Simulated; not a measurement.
# Sn2P2O6H2, a composed functional: a self-consistent calculation at fixed positions

Program: an electronic-structure code (development build), plane waves with its own PAW datasets. The cell is disordered. It was generated, and needn't be a real material.

## Input

Lengths are in Å, energies in eV and positions fractional. Keys for the starting density, mixing and convergence are left out.

```yaml
crystal:
  lattice:
    - [6.270197, 0.653352, -0.608543]
    - [0.327543, 5.639653, -0.396113]
    - [-0.467186, 0.057274, 5.757524]
  atoms:
    - { symbol: Sn, position: [0.96056, 0.608478, 0.263371] }
    - { symbol: Sn, position: [0.239072, 0.348748, 0.837207] }
    - { symbol: P, position: [0.637356, 0.09137, 0.190697] }
    - { symbol: P, position: [0.745379, 0.213148, 0.719818] }
    - { symbol: O, position: [0.516828, 0.692986, 0.297046] }
    - { symbol: O, position: [0.135661, 0.004992, 0.120942] }
    - { symbol: O, position: [0.421778, 0.783239, 0.918579] }
    - { symbol: O, position: [0.925381, 0.767203, 0.736231] }
    - { symbol: O, position: [0.388779, 0.385305, 0.413756] }
    - { symbol: O, position: [0.364581, 0.935783, 0.560336] }
    - { symbol: H, position: [0.698883, 0.613672, 0.835245] }
    - { symbol: H, position: [0.058003, 0.011957, 0.600577] }
kpoints:
  mp_grid: { grid: [3, 3, 3], shift: [0.5, 0.0, 0.5] }
magnetization:
  spin_polarized: false
scf:
  occupations: { method: fermi_dirac }
  lower_state_search: "off"
hamiltonian:
  pseudopotentials: { kind: paw }
  xc: { exchange: { b88: 0.4, slater: 0.6 }, correlation: pbe }
basis:
  ecutwfc: 420
```

## Result

- Free energy: -16618.7463 eV per cell, -1384.8955 eV per atom (its zero depends on the PAW datasets)
- Energy extrapolated to zero smearing: -16618.5923 eV per cell
- Valence electrons: 76
- k-points at the start of the run: 14
- Spin: not polarised

Electrons near each atom are the smooth valence density's integral over a sphere (radii in Å: Sn 1.40, P 1.39, O 0.95, H 0.66). The spheres may overlap, only waves up to 11 Å⁻¹ are summed, and the values aren't ionic charges.

| Atom | Electrons |
|---|---|
| Sn 1 | 11.77 |
| Sn 2 | 11.79 |
| P 3 | 3.61 |
| P 4 | 3.66 |
| O 5 | 5.12 |
| O 6 | 5.16 |
| O 7 | 5.13 |
| O 8 | 5.23 |
| O 9 | 5.21 |
| O 10 | 5.12 |
| H 11 | 0.38 |
| H 12 | 0.38 |

Long-wave Fourier components of the smooth valence density, as its integral over the cell times exp(-iG·r), in electrons:

| h k l | d, Å | Re | Im |
|---|---|---|---|
| 1 0 0 | 6.157 | 0.46 | -13.4 |
| 0 0 1 | 5.684 | 2.29 | -1.90 |
| 0 1 0 | 5.580 | -5.23 | 7.42 |
| 1 0 -1 | 4.574 | -2.04 | -1.92 |
| 1 1 0 | 4.505 | -12.1 | 3.54 |
| 0 1 -1 | 4.056 | -6.81 | -5.28 |
| 0 1 1 | 3.911 | 9.59 | 3.04 |
| 1 0 1 | 3.868 | 10.3 | -5.06 |
| 1 -1 0 | 3.843 | 3.88 | -2.84 |
| 1 1 -1 | 3.823 | 2.71 | -1.82 |
| 1 -1 -1 | 3.307 | 8.85 | 0.75 |
| 1 1 1 | 3.296 | -3.61 | -4.03 |
| 2 0 0 | 3.079 | 5.99 | 10.9 |
| 1 -1 1 | 3.073 | -4.28 | 8.97 |

This state isn't known to be the ground state.
